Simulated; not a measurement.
# Mn2Ti2O6, r2SCAN +U: a self-consistent calculation at fixed positions

Program: an electronic-structure code (development build), plane waves with its own PAW datasets. The cell is strained, with displaced atoms. It was generated, and needn't be a real material.

## Input

Lengths are in Å, energies in eV and positions fractional. Keys for the starting density, mixing and convergence are left out.

```yaml
crystal:
  lattice:
    - [2.639504, 4.565297, 0.007189]
    - [-2.643173, 4.567415, 0.009785]
    - [-2.644227, 1.531772, 4.608594]
  atoms:
    - { symbol: Mn, position: [0.269452, 0.425647, 0.802178], spin: 4.5 }
    - { symbol: Mn, position: [0.75756, 0.47455, 0.30192], spin: -4.5 }
    - { symbol: Ti, position: [0.991135, 0.009405, 0.001803], spin: 1.0 }
    - { symbol: Ti, position: [0.507327, 0.975259, 0.506636], spin: -1.0 }
    - { symbol: O, position: [0.074003, 0.162821, 0.183006] }
    - { symbol: O, position: [0.717661, 0.950853, 0.193415] }
    - { symbol: O, position: [0.376328, 0.531407, 0.200623] }
    - { symbol: O, position: [0.232818, 0.164549, 0.66827] }
    - { symbol: O, position: [0.822803, 0.960962, 0.672244] }
    - { symbol: O, position: [0.607585, 0.509902, 0.712378] }
kpoints:
  mp_grid: { grid: [4, 5, 4], shift: [0.0, 0.0, 0.0] }
magnetization:
  spin_polarized: true
scf:
  occupations: { method: fermi_dirac }
hamiltonian:
  pseudopotentials: { kind: paw }
  xc: r2scan
  hubbard:
    projectors: all-electron-ortho-atomic
    sites:
      - { species: Mn, l: d, u_eff: 3.95 }
      - { species: Ti, l: d, u_eff: 6.89 }
      - { species: O, l: p, u_eff: 0.0 }
    v: [{ species: [Mn, O], l: [d, p], v: 0.35, r_cut: 2.304 }]
basis:
  ecutwfc: 500
```

## Result

- Free energy: -16226.7020 eV per cell, -1622.6702 eV per atom (its zero depends on the PAW datasets)
- Energy extrapolated to zero smearing: -16226.7020 eV per cell
- Valence electrons: 90
- k-points at the start of the run: 42
- Spin: collinear
- Total spin moment of the cell: about 0.0 μB

Electrons near each atom are the smooth valence density's integral over a sphere (radii in Å: Mn 1.40, Ti 1.40, O 0.95). The spheres may overlap, only waves up to 11 Å⁻¹ are summed, and the values aren't ionic charges. The spin moments are the program's own, from other spheres that don't overlap.

| Atom | Electrons | Spin moment, μB |
|---|---|---|
| Mn 1 | 14.17 | 3.99 |
| Mn 2 | 14.28 | -3.96 |
| Ti 3 | 11.91 | -0.04 |
| Ti 4 | 11.69 | 0.03 |
| O 5 | 5.86 | 0.01 |
| O 6 | 5.83 | 0.01 |
| O 7 | 5.78 | -0.01 |
| O 8 | 5.85 | 0.00 |
| O 9 | 5.78 | -0.01 |
| O 10 | 5.82 | 0.00 |

Long-wave Fourier components of the smooth valence density, as the integral over the cell of the density times exp(-iG·r), in electrons:

| h k l | d, Å | Re | Im |
|---|---|---|---|
| 0 0 1 | 4.604 | -0.69 | -0.17 |
| 0 1 1 | 4.346 | 3.41 | -1.56 |
| 1 0 0 | 4.341 | -2.31 | 2.92 |
| 1 1 0 | 4.331 | 0.50 | -0.91 |
| 1 1 1 | 3.816 | -1.37 | 1.85 |
| 1 0 -1 | 3.810 | -2.48 | -4.57 |
| 0 1 0 | 3.809 | -0.46 | -10.9 |
| 0 1 2 | 2.760 | 27.0 | -10.1 |
| 1 0 1 | 2.757 | 28.1 | -9.76 |
| 1 1 -1 | 2.749 | 27.4 | 12.5 |
| 1 -1 -1 | 2.641 | 19.3 | -1.33 |
| 1 2 1 | 2.639 | 20.4 | 4.20 |
| 2 1 0 | 2.637 | 19.1 | 2.51 |
| 1 1 2 | 2.368 | -0.42 | -1.64 |

This state isn't known to be the ground state.
